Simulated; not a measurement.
# SbS2Co2, PBEsol: a self-consistent calculation at fixed positions

Program: an electronic-structure code (development build), plane waves with its own PAW datasets. The cell is a known structure type with other elements put in, at an estimated volume. It was generated, and needn't be a real material.

## Input

Lengths are in Å, energies in eV and positions fractional. Keys for the starting density, mixing and convergence are left out.

```yaml
crystal:
  lattice:
    - [0.0, 3.683343, 0.0]
    - [3.683343, 0.0, 0.0]
    - [1.841672, 1.841672, -6.460367]
  atoms:
    - { symbol: Sb, position: [0.0, 0.0, 0.0] }
    - { symbol: S, position: [0.3537, 0.3537, 0.2926] }
    - { symbol: S, position: [0.6463, 0.6463, 0.7074] }
    - { symbol: Co, position: [0.75, 0.25, 0.5] }
    - { symbol: Co, position: [0.25, 0.75, 0.5] }
kpoints:
  mp_grid: { grid: [5, 5, 3], shift: [0.5, 0.5, 0.5] }
magnetization:
  spin_polarized: false
scf:
  occupations: { method: gaussian, width: 0.1026 }
  lower_state_search: "off"
hamiltonian:
  pseudopotentials: { kind: paw }
  xc: pbesol
basis:
  ecutwfc: 420
```

## Result

- Free energy: -18364.1330 eV per cell, -3672.8266 eV per atom (its zero depends on the PAW datasets)
- Energy extrapolated to zero smearing: -18364.1173 eV per cell
- Valence electrons: 61
- k-points at the start of the run: 24
- Spin: not polarised

Electrons near each atom are the smooth valence density's integral over a sphere (radii in Å: Sb 1.40, S 1.32, Co 1.39). The spheres may overlap, only waves up to 11 Å⁻¹ are summed, and the values aren't ionic charges.

| Atom | Electrons |
|---|---|
| Sb 1 | 12.80 |
| S 2 | 5.44 |
| S 3 | 5.44 |
| Co 4 | 17.06 |
| Co 5 | 17.06 |

Long-wave Fourier components of the smooth valence density, as its integral over the cell times exp(-iG·r), in electrons:

| h k l | d, Å | Re | Im |
|---|---|---|---|
| 0 0 1 | 6.460 | -21.1 | 0.00 |
| 0 1 0 | 3.542 | 5.96 | 0.00 |
| 1 0 0 | 3.542 | 5.96 | 0.00 |
| 0 1 1 | 3.542 | 5.96 | 0.00 |
| 1 0 1 | 3.542 | 5.96 | 0.00 |
| 0 0 2 | 3.230 | 30.5 | 0.00 |
| 0 1 -1 | 2.799 | 12.4 | 0.00 |
| 1 0 -1 | 2.799 | 12.4 | 0.00 |
| 0 1 2 | 2.799 | 12.4 | 0.00 |
| 1 0 2 | 2.799 | 12.4 | 0.00 |
| 1 1 1 | 2.604 | -11.7 | 0.00 |
| 1 -1 0 | 2.604 | -11.7 | 0.00 |
| 1 1 0 | 2.416 | 28.5 | 0.00 |
| 1 1 2 | 2.416 | 28.5 | 0.00 |

This state isn't known to be the ground state.
